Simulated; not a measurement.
# Cu2Sn2F12, PBE: a self-consistent calculation at fixed positions

Program: an electronic-structure code (development build), plane waves with its own PAW datasets. The cell is a known structure type with other elements put in, at an estimated volume. It was generated, and needn't be a real material.

## Input

Lengths are in Å, energies in eV and positions fractional. Keys for the starting density, mixing and convergence are left out.

```yaml
crystal:
  lattice:
    - [0.0, 8.90075596, 0.0]
    - [-5.13885727, 5.93383434, 4.57596727]
    - [0.0, 5.93383434, 4.57596727]
  atoms:
    - { symbol: Cu, position: [0.0, 0.0, 0.5], spin: 1.0 }
    - { symbol: Cu, position: [0.5, 0.5, 0.0], spin: 1.0 }
    - { symbol: Sn, position: [0.0, 0.0, 0.0] }
    - { symbol: Sn, position: [0.5, 0.5, 0.5] }
    - { symbol: F, position: [0.366, 0.194, 0.055] }
    - { symbol: F, position: [0.866, 0.694, 0.555] }
    - { symbol: F, position: [0.471, 0.701, 0.548] }
    - { symbol: F, position: [0.971, 0.201, 0.048] }
    - { symbol: F, position: [0.165, 0.605, 0.644] }
    - { symbol: F, position: [0.665, 0.105, 0.144] }
    - { symbol: F, position: [0.134, 0.306, 0.445] }
    - { symbol: F, position: [0.634, 0.806, 0.945] }
    - { symbol: F, position: [0.029, 0.799, 0.952] }
    - { symbol: F, position: [0.529, 0.299, 0.452] }
    - { symbol: F, position: [0.335, 0.895, 0.856] }
    - { symbol: F, position: [0.835, 0.395, 0.356] }
kpoints:
  mp_grid: { grid: [4, 4, 5], shift: [0.5, 0.5, 0.0] }
magnetization:
  spin_polarized: true
scf:
  occupations: { method: cold, width: 0.0844 }
hamiltonian:
  pseudopotentials: { kind: paw }
  xc: pbe
basis:
  ecutwfc: 420
```

## Result

- Free energy: -34995.1805 eV per cell, -2187.1988 eV per atom (its zero depends on the PAW datasets)
- Energy extrapolated to zero smearing: -34995.1665 eV per cell
- Valence electrons: 150
- k-points at the start of the run: 40
- Spin: collinear
- Total spin moment of the cell: about 2.0 μB

Electrons near each atom are the smooth valence density's integral over a sphere (radii in Å: Cu 1.40, Sn 1.40, F 0.96). The spheres may overlap, only waves up to 11 Å⁻¹ are summed, and the values aren't ionic charges. The spin moments are the program's own, from other spheres that don't overlap.

| Atom | Electrons | Spin moment, μB |
|---|---|---|
| Cu 1 | 17.57 | 0.68 |
| Cu 2 | 17.57 | 0.68 |
| Sn 3 | 13.04 | 0.00 |
| Sn 4 | 13.04 | 0.00 |
| F 5 | 6.70 | 0.05 |
| F 6 | 6.70 | 0.05 |
| F 7 | 6.70 | 0.05 |
| F 8 | 6.70 | 0.05 |
| F 9 | 6.70 | 0.05 |
| F 10 | 6.70 | 0.05 |
| F 11 | 6.70 | 0.05 |
| F 12 | 6.70 | 0.05 |
| F 13 | 6.70 | 0.05 |
| F 14 | 6.70 | 0.05 |
| F 15 | 6.70 | 0.05 |
| F 16 | 6.70 | 0.05 |

Long-wave Fourier components of the smooth valence density, as its integral over the cell times exp(-iG·r), in electrons:

| h k l | d, Å | Re | Im |
|---|---|---|---|
| 0 1 1 | 4.576 | -11.5 | 0.00 |
| 1 2 1 | 4.234 | -0.26 | 0.00 |
| 1 0 1 | 4.234 | -0.26 | 0.00 |
| 2 1 1 | 4.234 | -0.26 | 0.00 |
| 1 1 0 | 3.734 | 41.5 | 0.00 |
| 1 -1 0 | 3.734 | 41.5 | 0.00 |
| 2 2 2 | 3.734 | 41.5 | 0.00 |
| 2 0 0 | 2.718 | 49.2 | 0.00 |
| 1 1 2 | 2.718 | 49.2 | 0.00 |
| 1 3 2 | 2.718 | 49.2 | 0.00 |
| 0 2 0 | 2.569 | 14.4 | 0.00 |
| 3 3 2 | 2.569 | 14.4 | 0.00 |
| 3 1 2 | 2.569 | 14.4 | 0.00 |
| 1 0 -1 | 2.337 | -21.5 | 0.00 |

This state isn't known to be the ground state.
